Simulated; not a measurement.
# FeF6Rb2Na, r2SCAN +U: a self-consistent calculation at fixed positions

Program: an electronic-structure code (development build), plane waves with its own PAW datasets. The cell is strained, with displaced atoms. It was generated, and needn't be a real material.

## Input

Lengths are in Å, energies in eV and positions fractional. Keys for the starting density, mixing and convergence are left out.

```yaml
crystal:
  lattice:
    - [0.004976, 4.116238, 4.126875]
    - [4.207208, 0.005914, 4.125937]
    - [4.250339, 4.158431, -0.037217]
  atoms:
    - { symbol: Fe, position: [0.007496, 0.964586, 0.014968] }
    - { symbol: F, position: [0.800012, 0.21528, 0.212749] }
    - { symbol: F, position: [0.238349, 0.729777, 0.250762] }
    - { symbol: F, position: [0.214725, 0.794399, 0.775509] }
    - { symbol: F, position: [0.792506, 0.226449, 0.800987] }
    - { symbol: F, position: [0.20427, 0.270844, 0.775892] }
    - { symbol: F, position: [0.747874, 0.789229, 0.228015] }
    - { symbol: Rb, position: [0.274055, 0.256754, 0.177551] }
    - { symbol: Rb, position: [0.750491, 0.741753, 0.743909] }
    - { symbol: Na, position: [0.509289, 0.562157, 0.444128] }
kpoints:
  mp_grid: { grid: [4, 4, 4], shift: [0.5, 0.5, 0.0] }
magnetization:
  spin_polarized: true
scf:
  occupations: { method: fermi_dirac, width: 0.0688 }
hamiltonian:
  pseudopotentials: { kind: paw }
  xc: r2scan
  hubbard:
    projectors: all-electron-ortho-atomic
    sites: [{ species: Fe, l: d, u_eff: 2.12 }]
basis:
  ecutwfc: 500
```

## Result

- Free energy: -17398.7748 eV per cell, -1739.8775 eV per atom (its zero depends on the PAW datasets)
- Energy extrapolated to zero smearing: -17398.7748 eV per cell
- Valence electrons: 85
- k-points at the start of the run: 32
- Spin: collinear
- Total spin moment of the cell: about 5.0 μB

Electrons near each atom are the smooth valence density's integral over a sphere (radii in Å: Fe 1.40, F 0.96, Rb 1.40, Na 1.40). The spheres may overlap, only waves up to 11 Å⁻¹ are summed, and the values aren't ionic charges. The spin moments are the program's own, from other spheres that don't overlap.

| Atom | Electrons | Spin moment, μB |
|---|---|---|
| Fe 1 | 16.91 | 3.86 |
| F 2 | 6.77 | 0.09 |
| F 3 | 6.79 | 0.08 |
| F 4 | 6.82 | 0.12 |
| F 5 | 6.80 | 0.12 |
| F 6 | 6.74 | 0.06 |
| F 7 | 6.83 | 0.10 |
| Rb 8 | 7.51 | 0.00 |
| Rb 9 | 7.49 | 0.00 |
| Na 10 | 8.77 | 0.00 |

Eigenvalues of the Hubbard occupation matrices (spin up; spin down):

- Fe 1 3d: 0.99 0.99 0.99 0.99 0.99; 0.09 0.10 0.10 0.20 0.23

Long-wave Fourier components of the smooth valence density, as its integral over the cell times exp(-iG·r), in electrons:

| h k l | d, Å | Re | Im |
|---|---|---|---|
| 0 0 1 | 4.860 | 15.2 | -3.51 |
| 1 1 1 | 4.802 | 11.4 | 0.89 |
| 1 0 0 | 4.795 | 12.1 | -0.25 |
| 0 1 0 | 4.794 | 9.33 | 5.49 |
| 0 1 1 | 4.226 | 22.4 | -4.44 |
| 1 1 0 | 4.145 | 20.4 | -0.14 |
| 1 0 1 | 4.134 | 21.9 | 3.12 |
| 1 0 -1 | 2.973 | 15.4 | -4.82 |
| 1 1 2 | 2.972 | 15.9 | 6.86 |
| 1 2 1 | 2.946 | 14.2 | 5.09 |
| 0 1 -1 | 2.940 | 12.9 | -5.00 |
| 1 -1 0 | 2.938 | 15.2 | 4.93 |
| 2 1 1 | 2.914 | 16.1 | 0.23 |
| 0 1 2 | 2.555 | 1.37 | -4.02 |

This state isn't known to be the ground state.
